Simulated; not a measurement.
# Gd4Hf4Pb2, r2SCAN: a self-consistent calculation at fixed positions

Program: an electronic-structure code (development build), plane waves with its own PAW datasets. The cell is a known structure type with other elements put in, then strained and with its atoms displaced. It was generated, and needn't be a real material.

## Input

Lengths are in Å, energies in eV and positions fractional. Keys for the starting density, mixing and convergence are left out.

```yaml
crystal:
  lattice:
    - [8.18192, -0.182964, -0.033118]
    - [-0.182964, 7.982822, 0.030274]
    - [-0.016187, 0.014797, 3.932967]
  atoms:
    - { symbol: Gd, position: [0.182549, 0.675627, 0.513465] }
    - { symbol: Gd, position: [0.323358, 0.181388, 0.489687] }
    - { symbol: Gd, position: [0.831738, 0.313121, 0.494862] }
    - { symbol: Gd, position: [0.68139, 0.832215, 0.492803] }
    - { symbol: Hf, position: [0.366629, 0.859189, 0.012732] }
    - { symbol: Hf, position: [0.119929, 0.384282, 0.988742] }
    - { symbol: Hf, position: [0.620691, 0.135148, 0.993961] }
    - { symbol: Hf, position: [0.876485, 0.629653, 0.017225] }
    - { symbol: Pb, position: [0.002219, 0.995407, 0.998918] }
    - { symbol: Pb, position: [0.498416, 0.509437, 0.001592] }
kpoints:
  mp_grid: { grid: [3, 3, 5], shift: [0.0, 0.5, 0.5] }
magnetization:
  spin_polarized: false
scf:
  occupations: { method: fermi_dirac }
  lower_state_search: standard
hamiltonian:
  pseudopotentials: { kind: paw }
  xc: r2scan
basis:
  ecutwfc: 500
```

## Result

- Free energy: -124125.3086 eV per cell, -12412.5309 eV per atom (its zero depends on the PAW datasets)
- Energy extrapolated to zero smearing: -124125.0272 eV per cell
- Valence electrons: 204
- k-points at the start of the run: 23
- Spin: not polarised

Electrons near each atom are the smooth valence density's integral over a sphere (radii in Å: Gd 1.40, Hf 1.40, Pb 1.40). The spheres may overlap, only waves up to 11 Å⁻¹ are summed, and the values aren't ionic charges.

| Atom | Electrons |
|---|---|
| Gd 1 | 16.10 |
| Gd 2 | 15.95 |
| Gd 3 | 16.03 |
| Gd 4 | 15.97 |
| Hf 5 | 24.06 |
| Hf 6 | 24.06 |
| Hf 7 | 24.03 |
| Hf 8 | 24.02 |
| Pb 9 | 12.14 |
| Pb 10 | 12.14 |

Long-wave Fourier components of the smooth valence density, as its integral over the cell times exp(-iG·r), in electrons:

| h k l | d, Å | Re | Im |
|---|---|---|---|
| 1 0 0 | 8.175 | 1.84 | -1.74 |
| 0 1 0 | 7.977 | -2.15 | 2.09 |
| 1 -1 0 | 5.843 | -36.4 | 2.18 |
| 1 1 0 | 5.585 | -29.8 | 2.90 |
| 2 0 0 | 4.088 | -11.3 | 1.75 |
| 0 2 0 | 3.988 | -17.7 | -0.81 |
| 0 0 1 | 3.933 | 48.5 | -2.36 |
| 2 -1 0 | 3.707 | 19.2 | 3.51 |
| 1 -2 0 | 3.650 | -15.6 | -3.86 |
| 2 1 0 | 3.573 | -24.4 | -3.94 |
| 1 0 -1 | 3.555 | -1.41 | -1.65 |
| 0 1 1 | 3.538 | -0.86 | 2.35 |
| 1 0 1 | 3.533 | 2.18 | 0.26 |
| 1 2 0 | 3.522 | 23.8 | 2.16 |

This state isn't known to be the ground state.
